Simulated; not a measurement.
# Hg4Mn4, r2SCAN +U: a self-consistent calculation at fixed positions

Program: an electronic-structure code (development build), plane waves with its own PAW datasets. The cell is strained, with displaced atoms. It was generated, and needn't be a real material.

## Input

Lengths are in Å, energies in eV and positions fractional. Keys for the starting density, mixing and convergence are left out.

```yaml
crystal:
  lattice:
    - [6.55501, 0.084072, 0.052681]
    - [0.084072, 6.427355, -0.085606]
    - [0.02634, -0.042803, 3.251508]
  atoms:
    - { symbol: Hg, position: [0.999175, 0.003299, 0.962036] }
    - { symbol: Hg, position: [0.983021, 0.495577, 0.988915] }
    - { symbol: Hg, position: [0.501603, 0.981792, 0.009058] }
    - { symbol: Hg, position: [0.480407, 0.499092, 0.984391] }
    - { symbol: Mn, position: [0.274923, 0.260739, 0.448417], spin: 4.5 }
    - { symbol: Mn, position: [0.252447, 0.767866, 0.518181], spin: -4.5 }
    - { symbol: Mn, position: [0.751381, 0.272937, 0.524842], spin: 4.5 }
    - { symbol: Mn, position: [0.750624, 0.780321, 0.528047], spin: -4.5 }
kpoints:
  mp_grid: { grid: [3, 3, 6], shift: [0.0, 0.5, 0.0] }
magnetization:
  spin_polarized: true
scf:
  occupations: { method: fermi_dirac, width: 0.0202 }
hamiltonian:
  pseudopotentials: { kind: paw }
  xc: r2scan
  hubbard:
    projectors: all-electron-ortho-atomic
    sites: [{ species: Mn, l: d, u_eff: 1.2 }]
basis:
  ecutwfc: 500
```

## Result

- Free energy: -70924.3813 eV per cell, -8865.5477 eV per atom (its zero depends on the PAW datasets)
- Energy extrapolated to zero smearing: -70924.3804 eV per cell
- Valence electrons: 140
- k-points at the start of the run: 28
- Spin: collinear
- Total spin moment of the cell: about 0.0 μB

Electrons near each atom are the smooth valence density's integral over a sphere (radii in Å: Hg 1.40, Mn 1.40). The spheres may overlap, only waves up to 11 Å⁻¹ are summed, and the values aren't ionic charges. The spin moments are the program's own, from other spheres that don't overlap.

| Atom | Electrons | Spin moment, μB |
|---|---|---|
| Hg 1 | 18.85 | -0.01 |
| Hg 2 | 18.82 | 0.01 |
| Hg 3 | 18.92 | -0.02 |
| Hg 4 | 18.89 | 0.01 |
| Mn 5 | 14.13 | 4.14 |
| Mn 6 | 14.15 | -4.16 |
| Mn 7 | 14.12 | 4.16 |
| Mn 8 | 14.18 | -4.11 |

Long-wave Fourier components of the smooth valence density, as its integral over the cell times exp(-iG·r), in electrons:

| h k l | d, Å | Re | Im |
|---|---|---|---|
| 1 0 0 | 6.553 | -2.13 | 0.15 |
| 0 1 0 | 6.424 | 1.12 | 0.91 |
| 1 1 0 | 4.649 | 0.40 | -0.31 |
| 1 -1 0 | 4.528 | -0.04 | 1.32 |
| 2 0 0 | 3.276 | 9.98 | 9.98 |
| 0 0 1 | 3.250 | 10.5 | 6.03 |
| 0 2 0 | 3.212 | 11.1 | 14.3 |
| 2 1 0 | 2.950 | 2.68 | -5.58 |
| 0 1 -1 | 2.932 | 3.13 | -0.20 |
| 1 0 1 | 2.931 | -4.13 | 3.34 |
| 1 2 0 | 2.914 | -1.22 | -2.29 |
| 1 0 -1 | 2.893 | 6.61 | -4.18 |
| 2 -1 0 | 2.888 | -3.42 | -6.20 |
| 0 1 1 | 2.869 | -5.66 | 1.02 |

This state isn't known to be the ground state.
